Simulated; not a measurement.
# Pd3AlB4, a composed functional: a self-consistent calculation at fixed positions

Program: an electronic-structure code (development build), plane waves with its own PAW datasets. The cell is a known structure type with other elements put in, then strained and with its atoms displaced. It was generated, and needn't be a real material.

## Input

Lengths are in Å, energies in eV and positions fractional. Keys for the starting density, mixing and convergence are left out.

```yaml
crystal:
  lattice:
    - [3.071936, 0.021785, 0.008919]
    - [0.021949, 3.068445, 0.019703]
    - [0.024304, 0.05329, 8.171613]
  atoms:
    - { symbol: Pd, position: [0.481837, 0.039197, 0.00171] }
    - { symbol: Pd, position: [0.069997, 0.010685, 0.306995] }
    - { symbol: Pd, position: [0.97811, 0.975674, 0.714356] }
    - { symbol: Al, position: [0.536366, 0.544803, 0.483296] }
    - { symbol: B, position: [0.031954, 0.498327, 0.113282] }
    - { symbol: B, position: [0.048298, 0.518526, 0.896354] }
    - { symbol: B, position: [0.512806, 0.528988, 0.232731] }
    - { symbol: B, position: [0.454142, 0.52038, 0.78236] }
kpoints:
  mp_grid: { grid: [6, 6, 3], shift: [0.5, 0.5, 0.0] }
magnetization:
  spin_polarized: false
scf:
  occupations: { method: fermi_dirac }
  lower_state_search: "off"
hamiltonian:
  pseudopotentials: { kind: paw }
  xc: { exchange: { slater: 0.14, pbe: 0.86 }, correlation: lyp }
basis:
  ecutwfc: 420
```

## Result

- Free energy: -21980.0609 eV per cell, -2747.5076 eV per atom (its zero depends on the PAW datasets)
- Energy extrapolated to zero smearing: -21980.0220 eV per cell
- Valence electrons: 69
- k-points at the start of the run: 54
- Spin: not polarised

Electrons near each atom are the smooth valence density's integral over a sphere (radii in Å: Pd 1.40, Al 1.40, B 1.15). The spheres may overlap, only waves up to 11 Å⁻¹ are summed, and the values aren't ionic charges.

| Atom | Electrons |
|---|---|
| Pd 1 | 17.88 |
| Pd 2 | 17.97 |
| Pd 3 | 17.90 |
| Al 4 | 2.51 |
| B 5 | 3.42 |
| B 6 | 3.69 |
| B 7 | 3.37 |
| B 8 | 3.42 |

Long-wave Fourier components of the smooth valence density, as its integral over the cell times exp(-iG·r), in electrons:

| h k l | d, Å | Re | Im |
|---|---|---|---|
| 0 0 1 | 8.171 | 9.83 | 0.05 |
| 0 0 2 | 4.085 | -10.9 | 3.45 |
| 1 0 0 | 3.072 | 10.1 | -5.79 |
| 0 1 0 | 3.068 | 28.6 | -1.05 |
| 0 1 1 | 2.885 | -0.08 | -2.49 |
| 1 0 1 | 2.881 | -20.6 | 0.87 |
| 1 0 -1 | 2.870 | -9.76 | -2.20 |
| 0 1 -1 | 2.860 | 4.79 | -3.18 |
| 0 0 3 | 2.724 | 24.4 | -3.50 |
| 0 1 2 | 2.469 | -4.29 | -1.70 |
| 1 0 2 | 2.462 | -19.1 | 2.45 |
| 1 0 -2 | 2.448 | -26.1 | -0.62 |
| 0 1 -2 | 2.438 | -5.95 | -5.20 |
| 1 1 0 | 2.186 | 7.03 | -0.08 |

This state isn't known to be the ground state.
